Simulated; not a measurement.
# Ba2O6NH3, a composed functional: a self-consistent calculation at fixed positions

Program: an electronic-structure code (development build), plane waves with its own PAW datasets. The cell is a slab in vacuum. It was generated, and needn't be a real material.

## Input

Lengths are in Å, energies in eV and positions fractional. Keys for the starting density, mixing and convergence are left out.

```yaml
crystal:
  lattice:
    - [3.775647, 0.0, 0.0]
    - [0.047171, -6.704432, 0.0]
    - [0.0, 0.0, 13.239841]
  atoms:
    - { symbol: Ba, position: [0.00602, 0.370509, 0.045174] }
    - { symbol: Ba, position: [0.996847, 0.87551, 0.182957] }
    - { symbol: O, position: [0.989497, 0.457034, 0.406713] }
    - { symbol: O, position: [0.981629, 0.184452, 0.332455] }
    - { symbol: O, position: [0.968507, 0.470734, 0.253519] }
    - { symbol: "N", position: [0.979316, 0.364445, 0.33581] }
    - { symbol: O, position: [0.482754, 0.646071, 0.088901] }
    - { symbol: O, position: [0.498802, 0.154395, 0.135097] }
    - { symbol: O, position: [0.502286, 0.813765, 0.337244] }
    - { symbol: H, position: [0.499175, 0.715006, 0.026819] }
    - { symbol: H, position: [0.518611, 0.213827, 0.199093] }
    - { symbol: H, position: [0.478729, 0.679942, 0.334213] }
kpoints:
  mp_grid: { grid: [5, 3, 1], shift: [0.5, 0.0, 0.0] }
magnetization:
  spin_polarized: false
scf:
  occupations: { method: fermi_dirac, width: 0.0826 }
  lower_state_search: "off"
hamiltonian:
  pseudopotentials: { kind: paw }
  xc: { exchange: rpbe, correlation: none }
basis:
  ecutwfc: 420
```

## Result

- Free energy: -15546.0333 eV per cell, -1295.5028 eV per atom (its zero depends on the PAW datasets)
- Energy extrapolated to zero smearing: -15545.9932 eV per cell
- Valence electrons: 64
- k-points at the start of the run: 8
- Spin: not polarised

Electrons near each atom are the smooth valence density's integral over a sphere (radii in Å: Ba 1.40, O 0.95, N 1.02, H 0.66). The spheres may overlap, only waves up to 11 Å⁻¹ are summed, and the values aren't ionic charges.

| Atom | Electrons |
|---|---|
| Ba 1 | 7.37 |
| Ba 2 | 7.39 |
| O 3 | 6.25 |
| O 4 | 6.08 |
| O 5 | 5.94 |
| N 6 | 7.29 |
| O 7 | 5.85 |
| O 8 | 5.89 |
| O 9 | 5.76 |
| H 10 | 1.14 |
| H 11 | 1.13 |
| H 12 | 1.26 |

Long-wave Fourier components of the smooth valence density, as its integral over the cell times exp(-iG·r), in electrons:

| h k l | d, Å | Re | Im |
|---|---|---|---|
| 0 0 1 | 13.240 | 8.45 | -44.3 |
| 0 1 0 | 6.704 | -9.69 | -5.10 |
| 0 0 2 | 6.620 | -8.19 | -1.58 |
| 0 1 1 | 5.981 | -2.12 | 3.87 |
| 0 1 -1 | 5.981 | 2.66 | -2.67 |
| 0 1 2 | 4.711 | -2.99 | -5.93 |
| 0 1 -2 | 4.711 | -8.99 | 3.42 |
| 0 0 3 | 4.413 | 9.41 | -11.5 |
| 1 0 0 | 3.776 | 10.8 | 1.73 |
| 0 1 3 | 3.686 | -8.75 | 1.24 |
| 0 1 -3 | 3.686 | -6.03 | -8.14 |
| 1 0 1 | 3.631 | -5.70 | -9.62 |
| 1 0 -1 | 3.631 | -9.31 | 6.85 |
| 0 2 0 | 3.352 | -3.18 | 5.33 |

This state isn't known to be the ground state.
